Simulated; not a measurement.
# Sc4N4, PBE: a self-consistent calculation at fixed positions

Program: an electronic-structure code (development build), plane waves with its own PAW datasets. The cell is strained, with displaced atoms. It was generated, and needn't be a real material.

## Input

Lengths are in Å, energies in eV and positions fractional. Keys for the starting density, mixing and convergence are left out.

```yaml
crystal:
  lattice:
    - [-2.25252, 2.252395, 4.502944]
    - [2.252437, -2.250865, 4.502137]
    - [2.25168, 2.250832, 0.000362]
  atoms:
    - { symbol: Sc, position: [0.256577, 0.231039, 0.973302] }
    - { symbol: Sc, position: [0.253319, 0.751111, 0.47581] }
    - { symbol: Sc, position: [0.733649, 0.263338, 0.4774] }
    - { symbol: Sc, position: [0.774621, 0.720833, 0.962014] }
    - { symbol: "N", position: [0.969855, 0.004612, 0.054068] }
    - { symbol: "N", position: [0.982042, 0.522659, 0.526686] }
    - { symbol: "N", position: [0.532461, 0.967334, 0.510935] }
    - { symbol: "N", position: [0.499095, 0.547042, 0.018237] }
kpoints:
  mp_grid: { grid: [4, 4, 6], shift: [0.5, 0.5, 0.5] }
magnetization:
  spin_polarized: false
scf:
  occupations: { method: fermi_dirac }
  lower_state_search: "off"
hamiltonian:
  pseudopotentials: { kind: paw }
  xc: pbe
basis:
  ecutwfc: 420
```

## Result

- Free energy: -10092.5397 eV per cell, -1261.5675 eV per atom (its zero depends on the PAW datasets)
- Energy extrapolated to zero smearing: -10092.5386 eV per cell
- Valence electrons: 64
- k-points at the start of the run: 48
- Spin: not polarised

Electrons near each atom are the smooth valence density's integral over a sphere (radii in Å: Sc 1.40, N 1.02). The spheres may overlap, only waves up to 11 Å⁻¹ are summed, and the values aren't ionic charges.

| Atom | Electrons |
|---|---|
| Sc 1 | 9.71 |
| Sc 2 | 10.07 |
| Sc 3 | 9.98 |
| Sc 4 | 10.54 |
| N 5 | 4.90 |
| N 6 | 4.99 |
| N 7 | 4.88 |
| N 8 | 4.96 |

Long-wave Fourier components of the smooth valence density, as the integral over the cell of the density times exp(-iG·r), in electrons:

| h k l | d, Å | Re | Im |
|---|---|---|---|
| 1 0 0 | 5.201 | -0.11 | 2.18 |
| 0 1 0 | 5.200 | -1.07 | 2.79 |
| 1 1 0 | 4.503 | -0.23 | -1.40 |
| 1 -1 0 | 3.185 | -0.19 | -1.99 |
| 0 0 1 | 3.184 | -0.31 | -0.05 |
| 0 1 1 | 2.716 | -0.33 | -1.49 |
| 1 0 -1 | 2.716 | 1.47 | -0.43 |
| 2 1 0 | 2.716 | -2.08 | 1.04 |
| 1 0 1 | 2.715 | 0.73 | -0.60 |
| 1 2 0 | 2.715 | 0.44 | 0.98 |
| 0 1 -1 | 2.715 | 0.44 | 0.78 |
| 2 0 0 | 2.600 | -10.2 | 1.91 |
| 0 2 0 | 2.600 | -10.3 | -3.88 |
| 1 1 1 | 2.600 | -9.94 | -7.04 |

This state isn't known to be the ground state.
